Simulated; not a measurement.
# P3Ag3Ca3, a composed functional: a self-consistent calculation at fixed positions

Program: an electronic-structure code (development build), plane waves with its own PAW datasets. The cell is strained, with displaced atoms. It was generated, and needn't be a real material. It carries a charge of +2 e.

## Input

Lengths are in Å, energies in eV and positions fractional. Keys for the starting density, mixing and convergence are left out.

```yaml
crystal:
  lattice:
    - [7.01134, -0.00298, 0.051053]
    - [-3.508251, 6.06891, 0.053602]
    - [0.030248, 0.054135, 4.07206]
  atoms:
    - { symbol: P, position: [0.315486, 0.6353, 0.025379] }
    - { symbol: P, position: [0.62783, 0.301218, 0.996093] }
    - { symbol: Ag, position: [0.254264, 0.002459, 0.005507] }
    - { symbol: Ag, position: [0.759719, 0.774516, 0.979087] }
    - { symbol: Ag, position: [0.013726, 0.240012, 0.993335] }
    - { symbol: Ca, position: [0.633801, 0.027098, 0.49075] }
    - { symbol: Ca, position: [0.44803, 0.452159, 0.48579] }
    - { symbol: Ca, position: [0.998224, 0.577255, 0.49465] }
    - { symbol: P, position: [0.994056, 0.003809, 0.502924] }
kpoints:
  mp_grid: { grid: [3, 3, 5], shift: [0.5, 0.5, 0.0] }
magnetization:
  spin_polarized: false
scf:
  occupations: { method: fermi_dirac }
  lower_state_search: "off"
hamiltonian:
  pseudopotentials: { kind: paw }
  xc:
    exchange: { pbe: { weight: 1.0, kappa: 0.493, mu: 0.2509 } }
    correlation: lyp
total_charge: 2
basis:
  ecutwfc: 420
```

## Result

- Free energy: -30562.0345 eV per cell, -3395.7816 eV per atom (its zero depends on the PAW datasets)
- Energy extrapolated to zero smearing: -30561.9551 eV per cell
- Valence electrons: 100
- k-points at the start of the run: 23
- Spin: not polarised

Electrons near each atom are the smooth valence density's integral over a sphere (radii in Å: P 1.39, Ag 1.40, Ca 1.40). The spheres may overlap, only waves up to 11 Å⁻¹ are summed, and the values aren't ionic charges.

| Atom | Electrons |
|---|---|
| P 1 | 4.40 |
| P 2 | 4.45 |
| Ag 3 | 18.05 |
| Ag 4 | 18.08 |
| Ag 5 | 18.12 |
| Ca 6 | 8.53 |
| Ca 7 | 8.51 |
| Ca 8 | 8.42 |
| P 9 | 4.48 |

Long-wave Fourier components of the smooth valence density, as the integral over the cell of the density times exp(-iG·r), in electrons:

| h k l | d, Å | Re | Im |
|---|---|---|---|
| 1 -1 0 | 6.073 | 14.1 | 3.13 |
| 1 0 0 | 6.067 | 11.9 | 1.50 |
| 0 1 0 | 6.066 | 13.6 | -1.32 |
| 0 0 1 | 4.071 | 26.9 | 0.47 |
| 2 -1 0 | 3.505 | -15.1 | 17.4 |
| 1 -2 0 | 3.505 | -11.1 | -15.4 |
| 1 1 0 | 3.501 | -11.4 | -11.0 |
| 0 1 1 | 3.422 | 16.4 | -0.42 |
| 1 0 1 | 3.422 | 10.6 | -3.11 |
| 1 -1 -1 | 3.382 | 15.8 | -2.04 |
| 1 -1 1 | 3.381 | 14.5 | 1.88 |
| 1 0 -1 | 3.341 | 15.5 | -5.81 |
| 0 1 -1 | 3.340 | 18.2 | -1.31 |
| 2 -2 0 | 3.037 | -2.85 | 6.26 |

This state isn't known to be the ground state.
